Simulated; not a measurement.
# Eu2Tb2Zn2Te6, BLYP: a self-consistent calculation at fixed positions

Program: an electronic-structure code (development build), plane waves with its own PAW datasets. The cell is a slab in vacuum. It was generated, and needn't be a real material.

## Input

Lengths are in Å, energies in eV and positions fractional. Keys for the starting density, mixing and convergence are left out.

```yaml
crystal:
  lattice:
    - [8.488543, 0.0, 0.0]
    - [0.017988, -11.42852, 0.0]
    - [0.0, 0.0, 13.342932]
  atoms:
    - { symbol: Eu, position: [0.570271, 0.246757, 0.141789] }
    - { symbol: Eu, position: [0.61655, 0.752501, 0.299109] }
    - { symbol: Tb, position: [0.088498, 0.99932, 0.197773] }
    - { symbol: Tb, position: [0.05952, 0.511892, 0.188023] }
    - { symbol: Zn, position: [0.106171, 0.276469, 0.039069] }
    - { symbol: Zn, position: [0.948994, 0.753044, 0.079697] }
    - { symbol: Te, position: [0.233434, 0.068845, 0.023874] }
    - { symbol: Te, position: [0.802793, 0.539319, 0.090643] }
    - { symbol: Te, position: [0.782233, 0.936576, 0.092545] }
    - { symbol: Te, position: [0.267359, 0.457781, 0.004057] }
    - { symbol: Te, position: [0.988622, 0.242745, 0.246103] }
    - { symbol: Te, position: [0.212504, 0.74543, 0.194203] }
kpoints:
  mp_grid: { grid: [2, 2, 1], shift: [0.0, 0.5, 0.0] }
magnetization:
  spin_polarized: false
scf:
  occupations: { method: fermi_dirac }
  lower_state_search: "off"
hamiltonian:
  pseudopotentials: { kind: paw }
  xc: blyp
basis:
  ecutwfc: 420
```

## Result

- Free energy: -86129.8289 eV per cell, -7177.4857 eV per atom (its zero depends on the PAW datasets)
- Energy extrapolated to zero smearing: -86129.0769 eV per cell
- Valence electrons: 192
- k-points at the start of the run: 2
- Spin: not polarised

Electrons near each atom are the smooth valence density's integral over a sphere (radii in Å: Eu 1.40, Tb 1.40, Zn 1.40, Te 1.40). The spheres may overlap, only waves up to 11 Å⁻¹ are summed, and the values aren't ionic charges.

| Atom | Electrons |
|---|---|
| Eu 1 | 14.64 |
| Eu 2 | 14.65 |
| Tb 3 | 16.92 |
| Tb 4 | 17.01 |
| Zn 5 | 11.13 |
| Zn 6 | 11.14 |
| Te 7 | 14.21 |
| Te 8 | 14.26 |
| Te 9 | 14.16 |
| Te 10 | 14.12 |
| Te 11 | 14.16 |
| Te 12 | 14.20 |

Long-wave Fourier components of the smooth valence density, as its integral over the cell times exp(-iG·r), in electrons:

| h k l | d, Å | Re | Im |
|---|---|---|---|
| 0 0 1 | 13.343 | 103 | -120 |
| 0 1 0 | 11.428 | -2.45 | 0.82 |
| 0 1 1 | 8.680 | 5.63 | -14.2 |
| 0 1 -1 | 8.680 | -14.3 | -9.72 |
| 1 0 0 | 8.489 | 51.8 | -16.8 |
| 1 0 1 | 7.162 | 31.5 | -54.7 |
| 1 0 -1 | 7.162 | 30.2 | 18.7 |
| 1 1 0 | 6.820 | -18.2 | -3.84 |
| 1 -1 0 | 6.809 | 15.3 | 3.41 |
| 0 0 2 | 6.671 | -10.3 | -83.1 |
| 1 1 1 | 6.072 | -25.1 | 16.9 |
| 1 1 -1 | 6.072 | -6.76 | 15.7 |
| 1 -1 1 | 6.065 | 15.9 | -10.7 |
| 1 -1 -1 | 6.065 | 10.4 | -16.2 |

This state isn't known to be the ground state.
